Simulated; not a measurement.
# Gd2Hg6Ge3, r2SCAN: a self-consistent calculation at fixed positions

Program: an electronic-structure code (development build), plane waves with its own PAW datasets. The cell is a known structure type with other elements put in, then strained and with its atoms displaced. It was generated, and needn't be a real material.

## Input

Lengths are in Å, energies in eV and positions fractional. Keys for the starting density, mixing and convergence are left out.

```yaml
crystal:
  lattice:
    - [4.216745, 7.360599, 0.145985]
    - [-4.29644, 7.406612, 0.13603]
    - [0.005282, 0.086397, 4.532047]
  atoms:
    - { symbol: Gd, position: [0.319103, 0.358139, 0.005577] }
    - { symbol: Gd, position: [0.596367, 0.700304, 0.987409] }
    - { symbol: Hg, position: [0.743249, 0.270755, 0.51094] }
    - { symbol: Hg, position: [0.312635, 0.971208, 0.474524] }
    - { symbol: Hg, position: [0.009, 0.692584, 0.485663] }
    - { symbol: Ge, position: [0.367714, 0.629682, 0.503985] }
    - { symbol: Ge, position: [0.605981, 0.000436, 0.536083] }
    - { symbol: Ge, position: [0.974756, 0.396677, 0.493434] }
    - { symbol: Hg, position: [0.16354, 0.839024, 0.961408] }
    - { symbol: Hg, position: [0.837371, 0.998571, 0.94474] }
    - { symbol: Hg, position: [0.965675, 0.226745, 0.982673] }
kpoints:
  mp_grid: { grid: [3, 3, 4], shift: [0.5, 0.5, 0.0] }
magnetization:
  spin_polarized: false
scf:
  occupations: { method: gaussian, width: 0.0126 }
  lower_state_search: standard
hamiltonian:
  pseudopotentials: { kind: paw }
  xc: r2scan
basis:
  ecutwfc: 500
```

## Result

- Free energy: -114551.9047 eV per cell, -10413.8095 eV per atom (its zero depends on the PAW datasets)
- Energy extrapolated to zero smearing: -114551.9045 eV per cell
- Valence electrons: 198
- k-points at the start of the run: 19
- Spin: not polarised

Electrons near each atom are the smooth valence density's integral over a sphere (radii in Å: Gd 1.40, Hg 1.40, Ge 1.40). The spheres may overlap, only waves up to 11 Å⁻¹ are summed, and the values aren't ionic charges.

| Atom | Electrons |
|---|---|
| Gd 1 | 15.71 |
| Gd 2 | 15.79 |
| Hg 3 | 18.66 |
| Hg 4 | 18.65 |
| Hg 5 | 18.60 |
| Ge 6 | 12.86 |
| Ge 7 | 12.77 |
| Ge 8 | 12.86 |
| Hg 9 | 18.86 |
| Hg 10 | 18.85 |
| Hg 11 | 18.74 |

Long-wave Fourier components of the smooth valence density, as its integral over the cell times exp(-iG·r), in electrons:

| h k l | d, Å | Re | Im |
|---|---|---|---|
| 0 1 0 | 7.409 | 18.7 | 4.24 |
| 1 1 0 | 7.379 | 25.3 | -5.86 |
| 1 0 0 | 7.340 | 21.3 | -0.73 |
| 0 0 1 | 4.530 | -8.64 | 11.1 |
| 1 2 0 | 4.280 | -2.90 | 2.44 |
| 1 -1 0 | 4.256 | -26.6 | 20.0 |
| 2 1 0 | 4.239 | 5.31 | 6.39 |
| 1 1 1 | 3.928 | 11.3 | 7.09 |
| 0 1 1 | 3.894 | 9.92 | 4.62 |
| 1 0 1 | 3.892 | 2.99 | 0.12 |
| 0 1 -1 | 3.836 | 11.0 | -11.0 |
| 1 0 -1 | 3.818 | 17.1 | -4.56 |
| 1 1 -1 | 3.796 | 19.5 | -7.30 |
| 0 2 0 | 3.704 | -16.5 | 12.7 |

This state isn't known to be the ground state.
